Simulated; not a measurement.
# La2Se4, a composed functional: a self-consistent calculation at fixed positions

Program: an electronic-structure code (development build), plane waves with its own PAW datasets. The cell is a known structure type with other elements put in, at an estimated volume. It was generated, and needn't be a real material.

## Input

Lengths are in Å, energies in eV and positions fractional. Keys for the starting density, mixing and convergence are left out.

```yaml
crystal:
  lattice:
    - [0.0, 4.202434, 4.202434]
    - [4.202434, 0.0, 4.202434]
    - [4.202434, 4.202434, 0.0]
  atoms:
    - { symbol: La, position: [0.0, 0.0, 0.0] }
    - { symbol: La, position: [0.25, 0.25, 0.25] }
    - { symbol: Se, position: [0.625, 0.625, 0.625] }
    - { symbol: Se, position: [0.125, 0.625, 0.625] }
    - { symbol: Se, position: [0.625, 0.625, 0.125] }
    - { symbol: Se, position: [0.625, 0.125, 0.625] }
kpoints:
  mp_grid: { grid: [2, 2, 2], shift: [0, 0, 0] }
magnetization:
  spin_polarized: false
scf:
  occupations: { method: methfessel_paxton, width: 0.0792 }
hamiltonian:
  pseudopotentials: { kind: paw }
  xc: { preset: r2scan0, exx: 0.151 }
basis:
  ecutwfc: 500
```

## Result

The hybrid ran on the mesh above. Its free energy and density were then corrected to a 4×4×4 mesh, by adding the change that an r2SCAN run showed between the two meshes.

- Free energy: -34442.9651 eV per cell, -5740.4942 eV per atom (its zero depends on the PAW datasets)
- Valence electrons: 86
- k-points at the start of the run: 3
- Spin: not polarised

Electrons near each atom are the smooth valence density's integral over a sphere (radii in Å: La 1.40, Se 1.40). The spheres may overlap, only waves up to 11 Å⁻¹ are summed, and the values aren't ionic charges.

| Atom | Electrons |
|---|---|
| La 1 | 8.08 |
| La 2 | 8.08 |
| Se 3 | 14.91 |
| Se 4 | 14.91 |
| Se 5 | 14.91 |
| Se 6 | 14.91 |

Long-wave Fourier components of the smooth valence density, as its integral over the cell times exp(-iG·r), in electrons:

| h k l | d, Å | Re | Im |
|---|---|---|---|
| 0 0 1 | 4.853 | -12.3 | 12.3 |
| 0 1 0 | 4.853 | -12.3 | 12.3 |
| 1 0 0 | 4.853 | -12.3 | 12.3 |
| 1 1 1 | 4.853 | -12.3 | -12.3 |
| 0 1 -1 | 2.972 | 7.53 | 0.00 |
| 1 0 -1 | 2.972 | 7.53 | 0.00 |
| 1 1 2 | 2.972 | 7.53 | 0.00 |
| 1 2 1 | 2.972 | 7.53 | 0.00 |
| 1 -1 0 | 2.972 | 7.53 | 0.00 |
| 2 1 1 | 2.972 | 7.53 | 0.00 |
| 0 1 2 | 2.534 | 16.5 | 16.5 |
| 0 2 1 | 2.534 | 16.5 | 16.5 |
| 1 0 2 | 2.534 | 16.5 | 16.5 |
| 1 1 -1 | 2.534 | 16.5 | -16.5 |

This state isn't known to be the ground state.
